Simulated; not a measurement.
# Gd2O2Se, RPBE +U with spin-orbit coupling: a self-consistent calculation at fixed positions

Program: an electronic-structure code (development build), plane waves with its own PAW datasets. The cell is a known structure type with other elements put in, then strained and with its atoms displaced. It was generated, and needn't be a real material.

## Input

Lengths are in Å, energies in eV and positions fractional. Keys for the starting density, mixing and convergence are left out.

```yaml
crystal:
  lattice:
    - [4.049313, 0.035341, -0.005887]
    - [-1.994051, 3.449801, -0.005804]
    - [-0.010185, -0.017474, 6.953117]
  atoms:
    - { symbol: Gd, position: [0.298339, 0.617545, 0.298693], spin: 7, spin_axis: [-0.00146, -0.00251, 1.0] }
    - { symbol: Gd, position: [0.672776, 0.359371, 0.724682], spin: -7, spin_axis: [-0.00146, -0.00251, 1.0] }
    - { symbol: O, position: [0.340983, 0.652231, 0.64649] }
    - { symbol: O, position: [0.614471, 0.303056, 0.346929] }
    - { symbol: Se, position: [0.010583, 0.013846, 0.02647] }
kpoints:
  mp_grid: { grid: [5, 5, 3], shift: [0.5, 0.5, 0.0] }
magnetization:
  noncollinear: true
  spin_orbit: true
scf:
  occupations: { method: fermi_dirac }
hamiltonian:
  pseudopotentials: { kind: paw_fr }
  xc: rpbe
  hubbard:
    projectors: all-electron-ortho-atomic
    sites: [{ species: Gd, l: f, u_eff: 3.96 }]
basis:
  ecutwfc: 420
```

## Result

- Free energy: -25329.3981 eV per cell, -5065.8796 eV per atom (its zero depends on the PAW datasets)
- Energy extrapolated to zero smearing: -25329.3981 eV per cell
- Valence electrons: 64
- k-points at the start of the run: 75
- Spin: spinor wavefunctions
- Total spin moment of the cell: about (0.0, 0.0, 0.0) μB

Electrons near each atom are the smooth valence density's integral over a sphere (radii in Å: Gd 1.40, O 0.95, Se 1.40). The spheres may overlap, only waves up to 11 Å⁻¹ are summed, and the values aren't ionic charges. The spin moments are the program's own, under a smooth weight round each atom that overlaps its neighbours', so an atom can show some of a neighbour's spin and they needn't add up to the total.

| Atom | Electrons | Spin moment (x, y, z), μB |
|---|---|---|
| Gd 1 | 15.72 | -0.66, -5.92, 2.96 |
| Gd 2 | 15.61 | 0.66, 5.93, -2.96 |
| O 3 | 5.67 | 0.01, 0.07, -0.03 |
| O 4 | 5.67 | -0.01, -0.10, 0.05 |
| Se 5 | 15.15 | 0.00, -0.01, 0.00 |

Eigenvalues of the Hubbard occupation matrices (spin and orbital together):

- Gd 1 4f: 0.01 0.01 0.01 0.01 0.01 0.01 0.02 1.00 1.00 1.00 1.00 1.00 1.00 1.00
- Gd 2 4f: 0.00 0.01 0.01 0.01 0.01 0.01 0.02 1.00 1.00 1.00 1.00 1.00 1.00 1.00

Long-wave Fourier components of the smooth valence density, as its integral over the cell times exp(-iG·r), in electrons:

| h k l | d, Å | Re | Im |
|---|---|---|---|
| 0 0 1 | 6.953 | 0.68 | -2.12 |
| 1 0 0 | 3.523 | -3.51 | -2.58 |
| 0 0 2 | 3.477 | -12.3 | -0.94 |
| 1 -1 0 | 3.470 | -1.25 | 0.11 |
| 0 1 0 | 3.467 | -8.62 | -2.83 |
| 1 0 -1 | 3.149 | 30.3 | 4.37 |
| 1 0 1 | 3.137 | 2.85 | -1.40 |
| 0 1 -1 | 3.109 | 8.85 | 0.28 |
| 1 -1 1 | 3.105 | 27.2 | -2.86 |
| 1 -1 -1 | 3.105 | 3.19 | 0.33 |
| 0 1 1 | 3.096 | 25.2 | -3.46 |
| 1 0 -2 | 2.481 | 15.0 | 2.92 |
| 1 0 2 | 2.469 | 17.7 | -5.13 |
| 0 1 -2 | 2.461 | 19.5 | 5.23 |

This state isn't known to be the ground state.
